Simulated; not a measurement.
# H2Br2, r2SCAN: a self-consistent calculation at fixed positions

Program: an electronic-structure code (development build), plane waves with its own PAW datasets. The cell is strained, with displaced atoms. It was generated, and needn't be a real material.

## Input

Lengths are in Å, energies in eV and positions fractional. Keys for the starting density, mixing and convergence are left out.

```yaml
crystal:
  lattice:
    - [-2.766123, 0.025234, 2.798498]
    - [2.954307, -0.083019, 2.986683]
    - [-0.108252, 5.624219, -0.057785]
  atoms:
    - { symbol: H, position: [0.980265, 0.983437, 0.026606] }
    - { symbol: H, position: [0.519983, 0.51775, 0.516382] }
    - { symbol: Br, position: [0.970067, 0.987511, 0.517062] }
    - { symbol: Br, position: [0.47745, 0.504403, 0.005697] }
kpoints:
  mp_grid: { grid: [5, 4, 3], shift: [0.5, 0.0, 0.5] }
magnetization:
  spin_polarized: false
scf:
  occupations: { method: fermi_dirac }
  lower_state_search: "off"
hamiltonian:
  pseudopotentials: { kind: paw }
  xc: r2scan
basis:
  ecutwfc: 500
```

## Result

- Free energy: -5612.6273 eV per cell, -1403.1568 eV per atom (its zero depends on the PAW datasets)
- Energy extrapolated to zero smearing: -5612.6082 eV per cell
- Valence electrons: 16
- k-points at the start of the run: 31
- Spin: not polarised

Electrons near each atom are the smooth valence density's integral over a sphere (radii in Å: H 0.66, Br 1.40). The spheres may overlap, only waves up to 11 Å⁻¹ are summed, and the values aren't ionic charges.

| Atom | Electrons |
|---|---|
| H 1 | 0.32 |
| H 2 | 0.32 |
| Br 3 | 5.80 |
| Br 4 | 5.80 |

Long-wave Fourier components of the smooth valence density, as its integral over the cell times exp(-iG·r), in electrons:

| h k l | d, Å | Re | Im |
|---|---|---|---|
| 0 0 1 | 5.620 | 0.03 | 0.34 |
| 0 1 0 | 4.198 | -0.01 | 0.63 |
| 1 0 0 | 3.934 | -0.04 | 0.36 |
| 0 1 -1 | 3.431 | -5.91 | -0.53 |
| 0 1 1 | 3.300 | -5.60 | 0.15 |
| 1 0 1 | 3.243 | -5.41 | -0.78 |
| 1 0 -1 | 3.204 | -5.15 | -1.35 |
| 1 1 0 | 2.888 | 5.85 | 0.95 |
| 1 -1 0 | 2.854 | 5.78 | 0.68 |
| 0 0 2 | 2.810 | 5.58 | -0.93 |
| 1 1 -1 | 2.588 | 0.08 | -0.23 |
| 1 -1 1 | 2.584 | -0.01 | 0.25 |
| 1 1 1 | 2.549 | 0.03 | 0.01 |
| 0 1 -2 | 2.381 | -0.10 | 0.52 |

This state isn't known to be the ground state.
